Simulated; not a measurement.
# Lu2Sr2Cu2S6, r2SCAN: a self-consistent calculation at fixed positions

Program: an electronic-structure code (development build), plane waves with its own PAW datasets. The cell is disordered. It was generated, and needn't be a real material. It carries a charge of -1 e.

## Input

Lengths are in Å, energies in eV and positions fractional. Keys for the starting density, mixing and convergence are left out.

```yaml
crystal:
  lattice:
    - [5.515069, -0.303529, 0.623433]
    - [1.328354, 6.734058, -0.469952]
    - [0.375687, -0.96516, 7.319526]
  atoms:
    - { symbol: Lu, position: [0.397693, 0.950374, 0.57069] }
    - { symbol: Lu, position: [0.668837, 0.607872, 0.170612] }
    - { symbol: Sr, position: [0.277518, 0.422084, 0.482297] }
    - { symbol: Sr, position: [0.973418, 0.002001, 0.289044] }
    - { symbol: Cu, position: [0.903323, 0.811548, 0.63837] }
    - { symbol: Cu, position: [0.630019, 0.125456, 0.894407] }
    - { symbol: S, position: [0.459208, 0.467466, 0.850649] }
    - { symbol: S, position: [0.091096, 0.132187, 0.932723] }
    - { symbol: S, position: [0.779482, 0.421761, 0.47148] }
    - { symbol: S, position: [0.063675, 0.655106, 0.885647] }
    - { symbol: S, position: [0.484174, 0.049448, 0.207416] }
    - { symbol: S, position: [0.89369, 0.366917, 0.781996] }
kpoints:
  mp_grid: { grid: [4, 3, 3], shift: [0.5, 0.0, 0.5] }
magnetization:
  spin_polarized: false
scf:
  occupations: { method: fermi_dirac }
  lower_state_search: "off"
hamiltonian:
  pseudopotentials: { kind: paw }
  xc: r2scan
total_charge: -1
basis:
  ecutwfc: 500
```

## Result

- Free energy: -55290.4843 eV per cell, -4607.5404 eV per atom (its zero depends on the PAW datasets)
- Energy extrapolated to zero smearing: -55290.3732 eV per cell
- Valence electrons: 145
- k-points at the start of the run: 18
- Spin: not polarised

Electrons near each atom are the smooth valence density's integral over a sphere (radii in Å: Lu 1.40, Sr 1.40, Cu 1.40, S 1.32). The spheres may overlap, only waves up to 11 Å⁻¹ are summed, and the values aren't ionic charges.

| Atom | Electrons |
|---|---|
| Lu 1 | 22.79 |
| Lu 2 | 22.75 |
| Sr 3 | 8.21 |
| Sr 4 | 8.15 |
| Cu 5 | 18.38 |
| Cu 6 | 18.39 |
| S 7 | 5.37 |
| S 8 | 5.31 |
| S 9 | 5.44 |
| S 10 | 5.39 |
| S 11 | 5.43 |
| S 12 | 5.43 |

Long-wave Fourier components of the smooth valence density, as the integral over the cell of the density times exp(-iG·r), in electrons:

| h k l | d, Å | Re | Im |
|---|---|---|---|
| 0 0 1 | 7.120 | -8.66 | 14.4 |
| 0 1 0 | 6.665 | 16.9 | 12.9 |
| 0 1 -1 | 5.482 | -18.7 | -34.9 |
| 1 0 0 | 5.402 | -15.9 | 23.9 |
| 1 0 1 | 4.784 | 1.69 | 28.9 |
| 1 1 0 | 4.588 | -13.3 | -2.12 |
| 0 1 1 | 4.420 | -8.43 | 3.60 |
| 1 0 -1 | 3.944 | -12.5 | 14.5 |
| 1 1 1 | 3.896 | -17.6 | 0.69 |
| 1 -1 0 | 3.891 | 1.50 | -20.6 |
| 1 -1 1 | 3.877 | 5.24 | -21.3 |
| 1 1 -1 | 3.819 | 40.2 | 9.39 |
| 0 0 2 | 3.560 | 2.48 | -16.5 |
| 0 1 -2 | 3.461 | -30.4 | -7.48 |

This state isn't known to be the ground state.
